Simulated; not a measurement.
# MnInNi2, a composed functional: a self-consistent calculation at fixed positions

Program: an electronic-structure code (development build), plane waves with its own PAW datasets. The cell is strained, with displaced atoms. It was generated, and needn't be a real material.

## Input

Lengths are in Å, energies in eV and positions fractional. Keys for the starting density, mixing and convergence are left out.

```yaml
crystal:
  lattice:
    - [-0.017538, 2.894349, 2.960965]
    - [2.90587, -0.027617, 2.971044]
    - [2.948158, 2.946716, -0.069905]
  atoms:
    - { symbol: Mn, position: [0.498015, 0.489828, 0.515169] }
    - { symbol: In, position: [0.033452, 0.005538, 0.981645] }
    - { symbol: Ni, position: [0.27554, 0.273499, 0.227627] }
    - { symbol: Ni, position: [0.728596, 0.819323, 0.762473] }
kpoints:
  mp_grid: { grid: [3, 3, 3], shift: [0, 0, 0] }
magnetization:
  spin_polarized: false
scf:
  occupations: { method: fermi_dirac, width: 0.0804 }
hamiltonian:
  pseudopotentials: { kind: paw }
  xc: { preset: r2scan0, exx: 0.109 }
basis:
  ecutwfc: 500
```

## Result

The hybrid ran on the mesh above. Its free energy and density were then corrected to a 5×5×5 mesh, by adding the change that an r2SCAN run showed between the two meshes.

- Free energy: -21199.8299 eV per cell, -5299.9575 eV per atom (its zero depends on the PAW datasets)
- Valence electrons: 64
- k-points at the start of the run: 14
- Spin: not polarised

Electrons near each atom are the smooth valence density's integral over a sphere (radii in Å: Mn 1.40, In 1.40, Ni 1.38). The spheres may overlap, only waves up to 11 Å⁻¹ are summed, and the values aren't ionic charges.

| Atom | Electrons |
|---|---|
| Mn 1 | 14.65 |
| In 2 | 11.95 |
| Ni 3 | 17.95 |
| Ni 4 | 18.03 |

Long-wave Fourier components of the smooth valence density, as its integral over the cell times exp(-iG·r), in electrons:

| h k l | d, Å | Re | Im |
|---|---|---|---|
| 0 0 1 | 3.477 | 0.41 | 2.16 |
| 0 1 0 | 3.411 | 1.22 | -2.22 |
| 1 0 0 | 3.396 | -7.24 | -1.84 |
| 1 1 1 | 3.370 | -5.80 | -0.04 |
| 1 1 0 | 3.000 | -8.40 | 7.22 |
| 0 1 1 | 2.935 | -7.64 | 7.06 |
| 1 0 1 | 2.933 | -9.43 | -2.06 |
| 0 1 -1 | 2.126 | 33.8 | -6.52 |
| 1 0 -1 | 2.119 | 34.0 | -1.73 |
| 1 1 2 | 2.083 | 33.3 | -6.05 |
| 1 2 1 | 2.077 | 30.4 | -11.7 |
| 2 1 1 | 2.070 | 33.0 | -7.79 |
| 1 -1 0 | 2.067 | 32.4 | 4.43 |
| 1 1 -1 | 1.827 | -4.83 | -1.92 |

This state isn't known to be the ground state.
